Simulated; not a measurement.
# P, PBE: a self-consistent calculation at fixed positions

Program: an electronic-structure code (development build), plane waves with its own PAW datasets. The system is an isolated atom, molecule or cluster in a periodic box.

## Input

Lengths are in Å, energies in eV and positions fractional. Keys for the starting density, mixing and convergence are left out.

```yaml
crystal:
  lattice:
    - [6.317961, 0.0, 0.0]
    - [0.0, 8.18408, 0.0]
    - [0.0, 0.0, 5.780772]
  atoms:
    - { symbol: P, position: [0.050242, 0.336946, 0.49797] }
kpoints:
  mp_grid: { grid: [1, 1, 1], shift: [0.0, 0.0, 0.0] }
magnetization:
  spin_polarized: false
scf:
  occupations: { method: fermi_dirac }
  lower_state_search: "off"
hamiltonian:
  pseudopotentials: { kind: paw }
  xc: pbe
basis:
  ecutwfc: 420
```

## Result

- Free energy: -750.6420 eV per cell, -750.6420 eV per atom (its zero depends on the PAW datasets)
- Energy extrapolated to zero smearing: -750.4349 eV per cell
- Valence electrons: 5
- k-points at the start of the run: 1
- Spin: not polarised

Electrons near each atom are the smooth valence density's integral over a sphere (radii in Å: P 1.39). The spheres may overlap, only waves up to 11 Å⁻¹ are summed, and the values aren't ionic charges.

| Atom | Electrons |
|---|---|
| P 1 | 3.70 |

Long-wave Fourier components of the smooth valence density, as its integral over the cell times exp(-iG·r), in electrons:

| h k l | d, Å | Re | Im |
|---|---|---|---|
| 0 1 0 | 8.184 | -2.21 | -3.64 |
| 1 0 0 | 6.318 | 3.68 | -1.20 |
| 0 0 1 | 5.781 | -3.71 | -0.05 |
| 1 1 0 | 5.001 | -2.52 | -2.16 |
| 1 -1 0 | 5.001 | -0.76 | 3.23 |
| 0 1 1 | 4.722 | 1.62 | 2.74 |
| 0 1 -1 | 4.722 | 1.69 | 2.70 |
| 1 0 1 | 4.265 | -2.77 | 0.86 |
| 1 0 -1 | 4.265 | -2.74 | 0.94 |
| 0 2 0 | 4.092 | -1.24 | 2.38 |
| 1 1 1 | 3.782 | 1.87 | 1.65 |
| 1 1 -1 | 3.782 | 1.91 | 1.60 |
| 1 -1 1 | 3.782 | 0.60 | -2.42 |
| 1 -1 -1 | 3.782 | 0.54 | -2.43 |

This state isn't known to be the ground state.
